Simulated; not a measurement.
# Sb4Br4S4, PBE: a self-consistent calculation at fixed positions

Program: an electronic-structure code (development build), plane waves with its own PAW datasets. The cell is disordered. It was generated, and needn't be a real material.

## Input

Lengths are in Å, energies in eV and positions fractional. Keys for the starting density, mixing and convergence are left out.

```yaml
crystal:
  lattice:
    - [6.729315, 0.966376, 1.377342]
    - [0.416424, 8.254009, -0.137634]
    - [-0.119508, 0.004069, 6.289896]
  atoms:
    - { symbol: Sb, position: [0.259368, 0.592959, 0.984255] }
    - { symbol: Sb, position: [0.599515, 0.51344, 0.303848] }
    - { symbol: Sb, position: [0.739217, 0.421303, 0.771672] }
    - { symbol: Sb, position: [0.324906, 0.948992, 0.763548] }
    - { symbol: Br, position: [0.029385, 0.293438, 0.09979] }
    - { symbol: Br, position: [0.423103, 0.89303, 0.240401] }
    - { symbol: Br, position: [0.86409, 0.801459, 0.28912] }
    - { symbol: Br, position: [0.201254, 0.376265, 0.499588] }
    - { symbol: S, position: [0.863299, 0.024396, 0.921679] }
    - { symbol: S, position: [0.026108, 0.0737, 0.464889] }
    - { symbol: S, position: [0.4694, 0.214791, 0.054842] }
    - { symbol: S, position: [0.603461, 0.157888, 0.501461] }
kpoints:
  mp_grid: { grid: [3, 3, 3], shift: [0.0, 0.5, 0.5] }
magnetization:
  spin_polarized: false
scf:
  occupations: { method: fermi_dirac }
  lower_state_search: "off"
hamiltonian:
  pseudopotentials: { kind: paw }
  xc: pbe
basis:
  ecutwfc: 420
```

## Result

- Free energy: -40672.2988 eV per cell, -3389.3582 eV per atom (its zero depends on the PAW datasets)
- Energy extrapolated to zero smearing: -40672.1096 eV per cell
- Valence electrons: 112
- k-points at the start of the run: 14
- Spin: not polarised

Electrons near each atom are the smooth valence density's integral over a sphere (radii in Å: Sb 1.40, Br 1.40, S 1.32). The spheres may overlap, only waves up to 11 Å⁻¹ are summed, and the values aren't ionic charges.

| Atom | Electrons |
|---|---|
| Sb 1 | 12.73 |
| Sb 2 | 12.73 |
| Sb 3 | 12.72 |
| Sb 4 | 12.69 |
| Br 5 | 5.93 |
| Br 6 | 5.95 |
| Br 7 | 5.91 |
| Br 8 | 5.92 |
| S 9 | 4.86 |
| S 10 | 4.86 |
| S 11 | 4.93 |
| S 12 | 4.91 |

Long-wave Fourier components of the smooth valence density, as its integral over the cell times exp(-iG·r), in electrons:

| h k l | d, Å | Re | Im |
|---|---|---|---|
| 0 1 0 | 8.113 | -9.10 | -7.01 |
| 1 0 0 | 6.697 | -12.7 | -3.83 |
| 0 0 1 | 6.180 | 8.43 | -0.22 |
| 1 1 0 | 5.730 | 15.5 | -14.1 |
| 0 1 -1 | 5.044 | -11.2 | -1.96 |
| 1 0 1 | 5.034 | 6.36 | -7.22 |
| 0 1 1 | 4.797 | 0.06 | 12.5 |
| 1 -1 0 | 4.740 | -5.17 | -7.21 |
| 1 1 1 | 4.485 | 14.7 | 10.1 |
| 1 0 -1 | 4.170 | -3.98 | -12.3 |
| 1 -1 1 | 4.096 | -1.17 | -11.8 |
| 0 2 0 | 4.056 | 24.1 | 7.85 |
| 1 1 -1 | 3.966 | -4.06 | 3.07 |
| 1 2 0 | 3.806 | -15.8 | 0.52 |

This state isn't known to be the ground state.
